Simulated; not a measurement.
# Al3Er2Si2, a composed functional: a self-consistent calculation at fixed positions

Program: an electronic-structure code (development build), plane waves with its own PAW datasets. The cell is a slab in vacuum. It was generated, and needn't be a real material.

## Input

Lengths are in Å, energies in eV and positions fractional. Keys for the starting density, mixing and convergence are left out.

```yaml
crystal:
  lattice:
    - [4.049391, 0.0, 0.0]
    - [-1.85398, 5.138365, 0.0]
    - [0.0, 0.0, 22.40224778]
  atoms:
    - { symbol: Al, position: [0.986874, 0.961058, 0.37942621] }
    - { symbol: Er, position: [0.722541, 0.488272, 0.56307067] }
    - { symbol: Er, position: [0.457308, 0.933129, 0.46759179] }
    - { symbol: Al, position: [0.44755, 0.83403, 0.62057379] }
    - { symbol: Al, position: [0.62223, 0.408063, 0.40610298] }
    - { symbol: Si, position: [0.207676, 0.315368, 0.47745046] }
    - { symbol: Si, position: [0.998056, 0.980043, 0.5642403] }
kpoints:
  mp_grid: { grid: [5, 4, 1], shift: [0.0, 0.0, 0.0] }
magnetization:
  spin_polarized: false
scf:
  occupations: { method: fermi_dirac }
  lower_state_search: "off"
hamiltonian:
  pseudopotentials: { kind: paw }
  xc: { exchange: pbe, correlation: lyp }
efield:
  axis: 3
  dipole_correction: true
  amplitude: 0.025
basis:
  ecutwfc: 420
```

## Result

- Free energy: -27039.0494 eV per cell, -3862.7213 eV per atom (its zero depends on the PAW datasets)
- Energy extrapolated to zero smearing: -27038.5143 eV per cell
- Valence electrons: 61
- k-points at the start of the run: 11
- Spin: not polarised

Electrons near each atom are the smooth valence density's integral over a sphere (radii in Å: Al 1.40, Er 1.40, Si 1.40). The spheres may overlap, only waves up to 11 Å⁻¹ are summed, and the values aren't ionic charges.

| Atom | Electrons |
|---|---|
| Al 1 | 1.87 |
| Er 2 | 20.15 |
| Er 3 | 20.22 |
| Al 4 | 2.03 |
| Al 5 | 2.08 |
| Si 6 | 3.60 |
| Si 7 | 3.52 |

Long-wave Fourier components of the smooth valence density, as its integral over the cell times exp(-iG·r), in electrons:

| h k l | d, Å | Re | Im |
|---|---|---|---|
| 0 0 1 | 22.402 | -55.6 | 3.37 |
| 0 0 2 | 11.201 | 41.7 | -5.83 |
| 0 0 3 | 7.467 | -24.9 | 6.60 |
| 0 0 4 | 5.601 | 10.1 | -5.16 |
| 0 1 0 | 5.138 | 1.12 | 5.13 |
| 0 1 1 | 5.008 | -1.26 | -13.8 |
| 0 1 -1 | 5.008 | -1.82 | 4.45 |
| 0 1 2 | 4.670 | 1.79 | 20.6 |
| 0 1 -2 | 4.670 | 4.12 | -13.2 |
| 0 0 5 | 4.480 | 0.72 | 1.48 |
| 0 1 3 | 4.233 | -2.85 | -25.0 |
| 0 1 -3 | 4.233 | -8.24 | 19.4 |
| 1 0 0 | 3.809 | -17.3 | 10.5 |
| 0 1 4 | 3.786 | 4.60 | 27.1 |

This state isn't known to be the ground state.
